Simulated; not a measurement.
# I2Sb2Se4Mn2Ti2N2Br2, PBE: a self-consistent calculation at fixed positions

Program: an electronic-structure code (development build), plane waves with its own PAW datasets. The cell is a stack of two films. It was generated, and needn't be a real material.

## Input

Lengths are in Å, energies in eV and positions fractional. Keys for the starting density, mixing and convergence are left out.

```yaml
crystal:
  lattice:
    - [3.991657, -0.000557, -0.000491]
    - [-1.010512, -7.514962, 0.001243]
    - [-0.001594, -0.001928, 12.945883]
  atoms:
    - { symbol: I, position: [0.949916, 0.772064, 0.542294] }
    - { symbol: I, position: [0.210404, 0.329473, 0.637252] }
    - { symbol: Sb, position: [0.86046, 0.630414, 0.09664] }
    - { symbol: Sb, position: [0.317264, 0.425165, 0.35808] }
    - { symbol: Se, position: [0.684877, 0.176013, 0.417864] }
    - { symbol: Se, position: [0.511212, 0.866789, 0.068153] }
    - { symbol: Se, position: [0.925432, 0.766799, 0.276248] }
    - { symbol: Se, position: [0.245586, 0.308818, 0.205849] }
    - { symbol: Mn, position: [0.560033, 0.0299, 0.22264] }
    - { symbol: Mn, position: [0.562862, 0.056852, 0.598908] }
    - { symbol: Ti, position: [0.925694, 0.252283, 0.928915] }
    - { symbol: Ti, position: [0.439273, 0.084139, 0.780789] }
    - { symbol: "N", position: [0.950067, 0.113963, 0.79694] }
    - { symbol: "N", position: [0.420268, 0.193622, 0.926785] }
    - { symbol: Br, position: [0.94843, 0.455919, 0.78221] }
    - { symbol: Br, position: [0.440609, 0.825651, 0.928533] }
kpoints:
  mp_grid: { grid: [5, 3, 2], shift: [0.5, 0.0, 0.0] }
magnetization:
  spin_polarized: false
scf:
  occupations: { method: fermi_dirac }
  lower_state_search: "off"
hamiltonian:
  pseudopotentials: { kind: paw }
  xc: pbe
basis:
  ecutwfc: 420
```

## Result

- Free energy: -68993.2214 eV per cell, -4312.0763 eV per atom (its zero depends on the PAW datasets)
- Energy extrapolated to zero smearing: -68992.9356 eV per cell
- Valence electrons: 206
- k-points at the start of the run: 16
- Spin: not polarised

Electrons near each atom are the smooth valence density's integral over a sphere (radii in Å: I 1.40, Sb 1.40, Se 1.40, Mn 1.40, Ti 1.40, N 1.02, Br 1.40). The spheres may overlap, only waves up to 11 Å⁻¹ are summed, and the values aren't ionic charges.

| Atom | Electrons |
|---|---|
| I 1 | 15.03 |
| I 2 | 15.19 |
| Sb 3 | 13.15 |
| Sb 4 | 13.28 |
| Se 5 | 14.93 |
| Se 6 | 15.95 |
| Se 7 | 14.90 |
| Se 8 | 15.29 |
| Mn 9 | 14.15 |
| Mn 10 | 14.22 |
| Ti 11 | 11.19 |
| Ti 12 | 11.32 |
| N 13 | 4.85 |
| N 14 | 4.79 |
| Br 15 | 6.31 |
| Br 16 | 6.95 |

Long-wave Fourier components of the smooth valence density, as its integral over the cell times exp(-iG·r), in electrons:

| h k l | d, Å | Re | Im |
|---|---|---|---|
| 0 0 1 | 12.946 | -5.08 | -20.5 |
| 0 1 0 | 7.515 | 24.6 | -23.5 |
| 0 1 1 | 6.500 | 21.7 | 21.5 |
| 0 1 -1 | 6.498 | -19.2 | 4.79 |
| 0 0 2 | 6.473 | -11.2 | -15.5 |
| 0 1 2 | 4.905 | 23.8 | 13.7 |
| 0 1 -2 | 4.904 | -19.6 | 24.7 |
| 0 0 3 | 4.315 | -0.70 | 20.8 |
| 1 0 0 | 3.956 | -10.9 | 4.72 |
| 1 0 -1 | 3.784 | -12.4 | -4.64 |
| 1 0 1 | 3.783 | 0.81 | 5.96 |
| 0 2 0 | 3.758 | -28.4 | 3.89 |
| 0 1 3 | 3.743 | -7.11 | 9.53 |
| 0 1 -3 | 3.742 | -17.6 | -15.4 |

This state isn't known to be the ground state.
